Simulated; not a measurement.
# Th2S2, r2SCAN: a self-consistent calculation at fixed positions

Program: an electronic-structure code (development build), plane waves with its own PAW datasets. The cell is disordered. It was generated, and needn't be a real material.

## Input

Lengths are in Å, energies in eV and positions fractional. Keys for the starting density, mixing and convergence are left out.

```yaml
crystal:
  lattice:
    - [4.370023, 0.290598, 0.430824]
    - [0.060609, 4.912374, 0.413808]
    - [-0.211292, -0.451147, 4.746567]
  atoms:
    - { symbol: Th, position: [0.903846, 0.846094, 0.722174] }
    - { symbol: Th, position: [0.975598, 0.3516, 0.207939] }
    - { symbol: S, position: [0.364527, 0.201819, 0.64639] }
    - { symbol: S, position: [0.589194, 0.911056, 0.240917] }
kpoints:
  mp_grid: { grid: [4, 4, 4], shift: [0.5, 0.0, 0.0] }
magnetization:
  spin_polarized: false
scf:
  occupations: { method: gaussian, width: 0.0988 }
  lower_state_search: "off"
hamiltonian:
  pseudopotentials: { kind: paw }
  xc: r2scan
basis:
  ecutwfc: 500
```

## Result

- Free energy: -28304.1215 eV per cell, -7076.0304 eV per atom (its zero depends on the PAW datasets)
- Energy extrapolated to zero smearing: -28304.1164 eV per cell
- Valence electrons: 36
- k-points at the start of the run: 32
- Spin: not polarised

Electrons near each atom are the smooth valence density's integral over a sphere (radii in Å: Th 1.40, S 1.32). The spheres may overlap, only waves up to 11 Å⁻¹ are summed, and the values aren't ionic charges.

| Atom | Electrons |
|---|---|
| Th 1 | 8.68 |
| Th 2 | 8.60 |
| S 3 | 5.47 |
| S 4 | 5.51 |

Long-wave Fourier components of the smooth valence density, as its integral over the cell times exp(-iG·r), in electrons:

| h k l | d, Å | Re | Im |
|---|---|---|---|
| 0 1 0 | 4.911 | 5.00 | -1.80 |
| 0 0 1 | 4.767 | -1.78 | -0.67 |
| 1 0 0 | 4.379 | 6.17 | 4.07 |
| 0 1 -1 | 3.447 | 1.75 | -3.22 |
| 1 1 0 | 3.419 | -8.48 | 1.88 |
| 0 1 1 | 3.394 | -4.88 | 3.70 |
| 1 0 1 | 3.305 | 3.16 | 1.59 |
| 1 0 -1 | 3.150 | -0.12 | 0.82 |
| 1 -1 0 | 3.136 | 1.30 | 1.68 |
| 1 1 1 | 2.815 | -6.05 | 0.20 |
| 1 1 -1 | 2.744 | 7.16 | -3.81 |
| 1 -1 1 | 2.675 | 4.61 | 8.39 |
| 1 -1 -1 | 2.568 | -7.37 | -4.09 |
| 0 2 0 | 2.456 | -2.07 | 4.77 |

This state isn't known to be the ground state.
